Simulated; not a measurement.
# K4Ga2In4, HSE06: a self-consistent calculation at fixed positions

Program: an electronic-structure code (development build), plane waves with its own PAW datasets. The cell is a known structure type with other elements put in, then strained and with its atoms displaced. It was generated, and needn't be a real material.

## Input

Lengths are in Å, energies in eV and positions fractional. Keys for the starting density, mixing and convergence are left out.

```yaml
crystal:
  lattice:
    - [0.158355, -0.054973, 6.682952]
    - [6.745325, -3.685168, 3.531702]
    - [6.480967, 3.484685, -3.210252]
  atoms:
    - { symbol: K, position: [0.340429, 0.001336, 0.727747] }
    - { symbol: K, position: [0.640943, 0.001181, 0.28991] }
    - { symbol: K, position: [0.109944, 0.718014, 0.969041] }
    - { symbol: K, position: [0.79951, 0.338446, 0.923518] }
    - { symbol: Ga, position: [0.167752, 0.531861, 0.453494] }
    - { symbol: Ga, position: [0.717165, 0.49678, 0.466576] }
    - { symbol: In, position: [0.347226, 0.801372, 0.418973] }
    - { symbol: In, position: [0.684252, 0.190651, 0.55675] }
    - { symbol: In, position: [0.252139, 0.402678, 0.779665] }
    - { symbol: In, position: [0.828728, 0.51876, 0.205951] }
kpoints:
  mp_grid: { grid: [2, 2, 2], shift: [0, 0, 0] }
magnetization:
  spin_polarized: false
scf:
  occupations: { method: methfessel_paxton, width: 0.0101 }
hamiltonian:
  pseudopotentials: { kind: paw }
  xc: hse06
basis:
  ecutwfc: 420
```

## Result

The hybrid ran on the mesh above. Its free energy and density were then corrected to a 4×3×3 mesh, by adding the change that a PBE run showed between the two meshes.

- Free energy: -36125.4049 eV per cell, -3612.5405 eV per atom (its zero depends on the PAW datasets)
- Valence electrons: 114
- k-points at the start of the run: 8
- Spin: not polarised

Electrons near each atom are the smooth valence density's integral over a sphere (radii in Å: K 1.40, Ga 1.40, In 1.40). The spheres may overlap, only waves up to 11 Å⁻¹ are summed, and the values aren't ionic charges.

| Atom | Electrons |
|---|---|
| K 1 | 7.88 |
| K 2 | 7.88 |
| K 3 | 7.86 |
| K 4 | 7.91 |
| Ga 5 | 12.28 |
| Ga 6 | 12.21 |
| In 7 | 11.48 |
| In 8 | 11.49 |
| In 9 | 11.62 |
| In 10 | 11.61 |

Long-wave Fourier components of the smooth valence density, as its integral over the cell times exp(-iG·r), in electrons:

| h k l | d, Å | Re | Im |
|---|---|---|---|
| 0 1 1 | 6.605 | 21.7 | 4.47 |
| 0 1 0 | 6.340 | -26.6 | -2.00 |
| 0 0 1 | 6.186 | -26.9 | -2.10 |
| 1 1 0 | 6.076 | 0.39 | -0.81 |
| 1 0 -1 | 5.848 | -3.87 | 0.74 |
| 1 1 -1 | 4.906 | 4.87 | -2.23 |
| 1 0 0 | 4.831 | -2.68 | 2.70 |
| 1 2 0 | 4.047 | 11.8 | 3.18 |
| 1 1 1 | 3.926 | -13.8 | 3.75 |
| 1 -1 -1 | 3.873 | 15.3 | -14.0 |
| 1 0 -2 | 3.838 | -8.15 | 6.38 |
| 0 2 1 | 3.794 | -22.3 | -3.32 |
| 1 2 1 | 3.759 | 0.73 | 0.56 |
| 0 1 2 | 3.696 | -22.2 | -2.99 |

This state isn't known to be the ground state.
